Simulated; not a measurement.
# Tl2FeGeAs4, PBE with spin-orbit coupling: a self-consistent calculation at fixed positions

Program: an electronic-structure code (development build), plane waves with its own PAW datasets. The cell is a known structure type with other elements put in, at an estimated volume. It was generated, and needn't be a real material.

## Input

Lengths are in Å, energies in eV and positions fractional. Keys for the starting density, mixing and convergence are left out.

```yaml
crystal:
  lattice:
    - [-3.842685, 3.842685, 3.185691]
    - [3.842685, -3.842685, 3.185691]
    - [3.842685, 3.842685, -3.185691]
  atoms:
    - { symbol: Tl, position: [0.5, 0.0, 0.5] }
    - { symbol: Tl, position: [0.0, 0.5, 0.5] }
    - { symbol: Fe, position: [0.5, 0.5, 0.0], spin: 4, spin_axis: [0.03082, -0.78116, 0.62357] }
    - { symbol: Ge, position: [0.0, 0.0, 0.0] }
    - { symbol: As, position: [0.40448, 0.40448, 0.34576] }
    - { symbol: As, position: [0.59552, 0.94128, 0.0] }
    - { symbol: As, position: [0.05872, 0.05872, 0.65424] }
    - { symbol: As, position: [0.94128, 0.59552, 0.0] }
kpoints:
  mp_grid: { grid: [4, 4, 4], shift: [0.5, 0.5, 0.5] }
magnetization:
  noncollinear: true
  spin_orbit: true
scf:
  occupations: { method: gaussian, width: 0.0149 }
hamiltonian:
  pseudopotentials: { kind: paw_fr }
  xc: pbe
basis:
  ecutwfc: 420
```

## Result

- Free energy: -51158.2791 eV per cell, -6394.7849 eV per atom (its zero depends on the PAW datasets)
- Energy extrapolated to zero smearing: -51158.2789 eV per cell
- Valence electrons: 116
- k-points at the start of the run: 64
- Spin: spinor wavefunctions
- Total spin moment of the cell: about (0.0, -1.1, 2.5) μB

Electrons near each atom are the smooth valence density's integral over a sphere (radii in Å: Tl 1.40, Fe 1.40, Ge 1.40, As 1.40). The spheres may overlap, only waves up to 11 Å⁻¹ are summed, and the values aren't ionic charges. The spin moments are the program's own, under a smooth weight round each atom that overlaps its neighbours', so an atom can show some of a neighbour's spin and they needn't add up to the total.

| Atom | Electrons | Spin moment (x, y, z), μB |
|---|---|---|
| Tl 1 | 11.24 | 0.00, 0.00, 0.00 |
| Tl 2 | 11.24 | 0.00, 0.00, 0.00 |
| Fe 3 | 15.28 | 0.01, -1.05, 2.49 |
| Ge 4 | 13.20 | 0.00, -0.01, 0.02 |
| As 5 | 13.92 | 0.00, 0.02, -0.04 |
| As 6 | 13.92 | 0.00, 0.02, -0.04 |
| As 7 | 13.92 | 0.00, 0.02, -0.04 |
| As 8 | 13.92 | 0.00, 0.02, -0.04 |

Long-wave Fourier components of the smooth valence density, as its integral over the cell times exp(-iG·r), in electrons:

| h k l | d, Å | Re | Im |
|---|---|---|---|
| 0 0 1 | 5.434 | 16.8 | 0.00 |
| 1 -1 0 | 5.434 | 16.8 | 0.00 |
| 1 0 0 | 4.905 | 0.75 | 0.00 |
| 0 1 0 | 4.905 | 0.75 | 0.00 |
| 0 1 -1 | 4.905 | 0.75 | 0.00 |
| 1 0 -1 | 4.905 | 0.75 | 0.00 |
| 1 -1 1 | 3.843 | 14.8 | 0.00 |
| 1 -1 -1 | 3.843 | 14.8 | 0.00 |
| 1 1 -1 | 3.186 | -4.24 | 0.00 |
| 0 1 1 | 3.025 | -2.91 | 29.2 |
| 0 1 -2 | 3.025 | -2.91 | 29.2 |
| 1 0 1 | 3.025 | -2.91 | 29.2 |
| 1 0 -2 | 3.025 | -2.91 | 29.2 |
| 1 -2 0 | 3.025 | -2.91 | 29.2 |

This state isn't known to be the ground state.
